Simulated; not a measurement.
# W2Rh6, r2SCAN +U: a self-consistent calculation at fixed positions

Program: an electronic-structure code (development build), plane waves with its own PAW datasets. The cell matches entry 1523678 of the Crystallography Open Database, at 1.026 times its volume per atom.

## Input

Lengths are in Å, energies in eV and positions fractional. Keys for the starting density, mixing and convergence are left out.

```yaml
crystal:
  lattice:
    - [5.49974313, 0.0, 0.0]
    - [-2.74987156, 4.76292076, 0.0]
    - [0.0, 0.0, 4.38728821]
  atoms:
    - { symbol: W, position: [0.3333, 0.6667, 0.25] }
    - { symbol: W, position: [0.6666, 0.3333, 0.75] }
    - { symbol: Rh, position: [0.833, 0.666, 0.25] }
    - { symbol: Rh, position: [0.167, 0.833, 0.75] }
    - { symbol: Rh, position: [0.334, 0.167, 0.25] }
    - { symbol: Rh, position: [0.167, 0.334, 0.75] }
    - { symbol: Rh, position: [0.833, 0.167, 0.25] }
    - { symbol: Rh, position: [0.666, 0.833, 0.75] }
kpoints:
  mp_grid: { grid: [4, 4, 4], shift: [0.0, 0.0, 0.5] }
magnetization:
  spin_polarized: false
scf:
  occupations: { method: fermi_dirac }
  lower_state_search: "off"
hamiltonian:
  pseudopotentials: { kind: paw }
  xc: r2scan
  hubbard:
    projectors: all-electron-ortho-atomic
    sites: [{ species: Rh, l: d, u_eff: 0.69 }]
basis:
  ecutwfc: 500
```

## Result

- Free energy: -59285.4939 eV per cell, -7410.6867 eV per atom (its zero depends on the PAW datasets)
- Energy extrapolated to zero smearing: -59285.4021 eV per cell
- Valence electrons: 130
- k-points at the start of the run: 14
- Spin: not polarised

Electrons near each atom are the smooth valence density's integral over a sphere (radii in Å: W 1.40, Rh 1.40). The spheres may overlap, only waves up to 11 Å⁻¹ are summed, and the values aren't ionic charges.

| Atom | Electrons |
|---|---|
| W 1 | 12.40 |
| W 2 | 12.40 |
| Rh 3 | 16.53 |
| Rh 4 | 16.53 |
| Rh 5 | 16.53 |
| Rh 6 | 16.53 |
| Rh 7 | 16.53 |
| Rh 8 | 16.53 |

Eigenvalues of the Hubbard occupation matrices (for one spin):

- Rh 3 4d: 0.79 0.80 0.81 0.85 0.86
- Rh 4 4d: 0.79 0.80 0.81 0.85 0.86
- Rh 5 4d: 0.79 0.80 0.81 0.85 0.86
- Rh 6 4d: 0.79 0.80 0.81 0.85 0.86
- Rh 7 4d: 0.79 0.80 0.81 0.85 0.86
- Rh 8 4d: 0.79 0.80 0.81 0.85 0.86

Long-wave Fourier components of the smooth valence density, as its integral over the cell times exp(-iG·r), in electrons:

| h k l | d, Å | Re | Im |
|---|---|---|---|
| 0 1 0 | 4.763 | 3.22 | 0.00 |
| 1 -1 0 | 4.763 | 3.22 | 0.00 |
| 1 0 0 | 4.763 | 3.22 | 0.00 |
| 0 1 1 | 3.227 | -6.17 | 0.00 |
| 0 1 -1 | 3.227 | 6.17 | 0.00 |
| 1 0 1 | 3.227 | 6.17 | 0.00 |
| 1 0 -1 | 3.227 | -6.17 | 0.00 |
| 1 -1 1 | 3.227 | -6.17 | 0.00 |
| 1 -1 -1 | 3.227 | 6.17 | 0.00 |
| 1 1 0 | 2.750 | -6.72 | 0.00 |
| 1 -2 0 | 2.750 | -6.72 | 0.00 |
| 2 -1 0 | 2.750 | -6.72 | 0.01 |
| 0 2 0 | 2.381 | -30.6 | 0.00 |
| 2 -2 0 | 2.381 | -30.6 | 0.00 |

This state isn't known to be the ground state.
